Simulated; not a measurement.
# F6CoSn, PBE +U: a self-consistent calculation at fixed positions

Program: an electronic-structure code (development build), plane waves with its own PAW datasets. The cell is strained, with displaced atoms. It was generated, and needn't be a real material.

## Input

Lengths are in Å, energies in eV and positions fractional. Keys for the starting density, mixing and convergence are left out.

```yaml
crystal:
  lattice:
    - [5.07468, 0.021596, -0.003644]
    - [-2.518637, 4.382933, 0.002153]
    - [-0.015716, -2.92881, 4.556532]
  atoms:
    - { symbol: F, position: [0.411815, 0.191155, 0.198099] }
    - { symbol: F, position: [0.977563, 0.377623, 0.266708] }
    - { symbol: F, position: [0.809774, 0.739835, 0.222503] }
    - { symbol: F, position: [0.503154, 0.695236, 0.733481] }
    - { symbol: F, position: [0.933679, 0.569155, 0.759704] }
    - { symbol: F, position: [0.208669, 0.213226, 0.753418] }
    - { symbol: Co, position: [0.471843, 0.966541, 0.482714] }
    - { symbol: Sn, position: [0.998483, 0.015156, 0.020953] }
kpoints:
  mp_grid: { grid: [4, 5, 4], shift: [0.0, 0.0, 0.5] }
magnetization:
  spin_polarized: true
scf:
  occupations: { method: fermi_dirac, width: 0.0206 }
hamiltonian:
  pseudopotentials: { kind: paw }
  xc: pbe
  hubbard:
    projectors: all-electron-ortho-atomic
    sites: [{ species: Co, l: d, u: 5.28, j: 0.55 }]
basis:
  ecutwfc: 420
```

## Result

- Free energy: -15996.6672 eV per cell, -1999.5834 eV per atom (its zero depends on the PAW datasets)
- Energy extrapolated to zero smearing: -15996.6672 eV per cell
- Valence electrons: 73
- k-points at the start of the run: 40
- Spin: collinear
- Total spin moment of the cell: about 3.0 μB

Electrons near each atom are the smooth valence density's integral over a sphere (radii in Å: F 0.96, Co 1.39, Sn 1.40). The spheres may overlap, only waves up to 11 Å⁻¹ are summed, and the values aren't ionic charges. The spin moments are the program's own, from other spheres that don't overlap.

| Atom | Electrons | Spin moment, μB |
|---|---|---|
| F 1 | 6.77 | 0.01 |
| F 2 | 6.83 | 0.01 |
| F 3 | 6.69 | 0.01 |
| F 4 | 6.64 | 0.02 |
| F 5 | 6.77 | 0.01 |
| F 6 | 6.66 | 0.02 |
| Co 7 | 15.31 | 2.78 |
| Sn 8 | 13.45 | 0.00 |

Eigenvalues of the Hubbard occupation matrices (spin up; spin down):

- Co 7 3d: 1.00 1.00 1.00 1.00 1.00; 0.01 0.04 0.06 1.00 1.00

Long-wave Fourier components of the smooth valence density, as the integral over the cell of the density times exp(-iG·r), in electrons:

| h k l | d, Å | Re | Im |
|---|---|---|---|
| 0 0 1 | 4.557 | -1.55 | -2.37 |
| 1 0 0 | 4.196 | 0.46 | -2.31 |
| 0 1 -1 | 4.183 | 3.22 | 1.65 |
| 1 -1 0 | 4.171 | 2.18 | -2.35 |
| 1 0 -1 | 3.708 | 15.0 | 4.30 |
| 0 1 0 | 3.696 | 13.6 | 0.55 |
| 1 -1 1 | 3.685 | 18.1 | -0.27 |
| 1 0 1 | 2.700 | 23.4 | 0.37 |
| 0 1 -2 | 2.697 | 26.0 | 3.72 |
| 1 -1 -1 | 2.696 | 24.9 | -5.18 |
| 1 1 -1 | 2.546 | 8.12 | 1.84 |
| 2 -1 0 | 2.537 | 12.1 | -2.20 |
| 1 -2 1 | 2.527 | 2.46 | 2.21 |
| 1 0 -2 | 2.325 | -8.31 | -2.31 |

This state isn't known to be the ground state.
